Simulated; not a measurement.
# TiO3Y, r2SCAN +U: a self-consistent calculation at fixed positions

Program: an electronic-structure code (development build), plane waves with its own PAW datasets. The cell is a known structure type with other elements put in, at an estimated volume. It was generated, and needn't be a real material.

## Input

Lengths are in Å, energies in eV and positions fractional. Keys for the starting density, mixing and convergence are left out.

```yaml
crystal:
  lattice:
    - [4.14919365, 0.0, 0.0]
    - [0.0, 4.14919365, 0.0]
    - [0.0, 0.0, 4.14919365]
  symmetry: { detect: false, time_reversal: true }
  atoms:
    - { symbol: Ti, position: [0.0, 0.0, 0.0], spin: 1.0 }
    - { symbol: O, position: [0.5, 0.0, 0.0] }
    - { symbol: O, position: [0.0, 0.5, 0.0] }
    - { symbol: O, position: [0.0, 0.0, 0.5] }
    - { symbol: "Y", position: [0.5, 0.5, 0.5] }
kpoints:
  mp_grid: { grid: [4, 4, 4], shift: [0.0, 0.0, 0.0] }
magnetization:
  spin_polarized: true
scf:
  occupations: { method: gaussian, width: 0.06 }
hamiltonian:
  pseudopotentials: { kind: paw }
  xc: r2scan
  hubbard:
    projectors: all-electron-ortho-atomic
    sites: [{ species: Ti, l: d, u_eff: 3.36 }]
basis:
  ecutwfc: 500
```

## Result

- Free energy: -8074.5816 eV per cell, -1614.9163 eV per atom (its zero depends on the PAW datasets)
- Energy extrapolated to zero smearing: -8074.5812 eV per cell
- Valence electrons: 41
- k-points at the start of the run: 36
- Spin: collinear
- Total spin moment of the cell: about 1.0 μB

Electrons near each atom are the smooth valence density's integral over a sphere (radii in Å: Ti 1.40, O 0.95, Y 1.40). The spheres may overlap, only waves up to 11 Å⁻¹ are summed, and the values aren't ionic charges. The spin moments are the program's own, from other spheres that don't overlap.

| Atom | Electrons | Spin moment, μB |
|---|---|---|
| Ti 1 | 11.24 | 0.72 |
| O 2 | 5.68 | -0.01 |
| O 3 | 5.67 | 0.01 |
| O 4 | 5.68 | -0.01 |
| Y 5 | 8.38 | 0.03 |

Eigenvalues of the Hubbard occupation matrices (spin up; spin down):

- Ti 1 3d: 0.10 0.10 0.20 0.22 0.97; 0.07 0.09 0.09 0.20 0.20

Long-wave Fourier components of the smooth valence density, as the integral over the cell of the density times exp(-iG·r), in electrons:

| h k l | d, Å | Re | Im |
|---|---|---|---|
| 0 0 1 | 4.149 | 7.32 | 0.00 |
| 0 1 0 | 4.149 | 7.25 | 0.00 |
| 1 0 0 | 4.149 | 7.32 | 0.00 |
| 0 1 1 | 2.934 | 7.54 | 0.00 |
| 0 1 -1 | 2.934 | 7.54 | 0.00 |
| 1 0 1 | 2.934 | 7.66 | 0.00 |
| 1 0 -1 | 2.934 | 7.45 | 0.00 |
| 1 1 0 | 2.934 | 7.54 | 0.00 |
| 1 -1 0 | 2.934 | 7.54 | 0.00 |
| 1 1 1 | 2.396 | -9.24 | 0.00 |
| 1 1 -1 | 2.396 | -9.36 | 0.00 |
| 1 -1 1 | 2.396 | -9.24 | 0.00 |
| 1 -1 -1 | 2.396 | -9.36 | 0.00 |
| 0 0 2 | 2.075 | 17.7 | 0.00 |

This state isn't known to be the ground state.
